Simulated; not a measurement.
# Y6P2O8, LDA: a self-consistent calculation at fixed positions

Program: an electronic-structure code (development build), plane waves with its own PAW datasets. The cell is a slab in vacuum. It was generated, and needn't be a real material.

## Input

Lengths are in Å, energies in eV and positions fractional. Keys for the starting density, mixing and convergence are left out.

```yaml
crystal:
  lattice:
    - [9.331859, 0.0, 0.0]
    - [0.227442, -5.876563, 0.0]
    - [0.0, 0.0, 22.8537049]
  atoms:
    - { symbol: "Y", position: [0.210536, 0.361182, 0.42120566] }
    - { symbol: "Y", position: [0.035699, 0.628965, 0.51510595] }
    - { symbol: "Y", position: [0.520596, 0.311581, 0.51865213] }
    - { symbol: "Y", position: [0.730362, 0.674924, 0.41532912] }
    - { symbol: "Y", position: [0.386805, 0.822411, 0.46017316] }
    - { symbol: "Y", position: [0.87659, 0.109505, 0.47583424] }
    - { symbol: P, position: [0.679788, 0.827661, 0.56278542] }
    - { symbol: P, position: [0.213545, 0.19307, 0.56586207] }
    - { symbol: O, position: [0.169189, 0.692421, 0.43192925] }
    - { symbol: O, position: [0.0458, 0.329456, 0.55021013] }
    - { symbol: O, position: [0.539017, 0.69008, 0.54494795] }
    - { symbol: O, position: [0.658682, 0.318833, 0.42773587] }
    - { symbol: O, position: [0.682102, 0.08584, 0.58467088] }
    - { symbol: O, position: [0.153115, 0.895594, 0.58074618] }
    - { symbol: O, position: [0.308499, 0.197946, 0.5017004] }
    - { symbol: O, position: [0.82659, 0.817524, 0.51489058] }
kpoints:
  mp_grid: { grid: [2, 3, 1], shift: [0.0, 0.5, 0.0] }
magnetization:
  spin_polarized: false
scf:
  occupations: { method: fermi_dirac }
hamiltonian:
  pseudopotentials: { kind: paw }
  xc: lda
basis:
  ecutwfc: 420
```

## Result

- Free energy: -28370.5179 eV per cell, -1773.1574 eV per atom (its zero depends on the PAW datasets)
- Energy extrapolated to zero smearing: -28370.3198 eV per cell
- Valence electrons: 124
- k-points at the start of the run: 4
- Spin: not polarised

Electrons near each atom are the smooth valence density's integral over a sphere (radii in Å: Y 1.40, P 1.39, O 0.95). The spheres may overlap, only waves up to 11 Å⁻¹ are summed, and the values aren't ionic charges.

| Atom | Electrons |
|---|---|
| Y 1 | 9.17 |
| Y 2 | 9.29 |
| Y 3 | 8.92 |
| Y 4 | 8.85 |
| Y 5 | 8.89 |
| Y 6 | 9.03 |
| P 7 | 6.84 |
| P 8 | 5.52 |
| O 9 | 5.67 |
| O 10 | 5.76 |
| O 11 | 5.75 |
| O 12 | 5.49 |
| O 13 | 5.71 |
| O 14 | 5.49 |
| O 15 | 5.81 |
| O 16 | 5.84 |

Long-wave Fourier components of the smooth valence density, as its integral over the cell times exp(-iG·r), in electrons:

| h k l | d, Å | Re | Im |
|---|---|---|---|
| 0 0 1 | 22.854 | -115 | -3.66 |
| 0 0 2 | 11.427 | 90.7 | 5.61 |
| 1 0 0 | 9.325 | 0.88 | -0.62 |
| 1 0 1 | 8.634 | -1.47 | 1.58 |
| 1 0 -1 | 8.634 | -0.36 | 0.04 |
| 0 0 3 | 7.618 | -58.1 | -5.05 |
| 1 0 2 | 7.225 | 2.22 | -2.63 |
| 1 0 -2 | 7.225 | -0.21 | 0.12 |
| 1 0 3 | 5.899 | -3.10 | 3.29 |
| 1 0 -3 | 5.899 | 0.92 | -0.11 |
| 0 1 0 | 5.877 | -0.94 | 2.34 |
| 0 0 4 | 5.713 | 25.8 | 2.31 |
| 0 1 1 | 5.691 | 2.31 | 6.14 |
| 0 1 -1 | 5.691 | -0.74 | -10.1 |

This state isn't known to be the ground state.
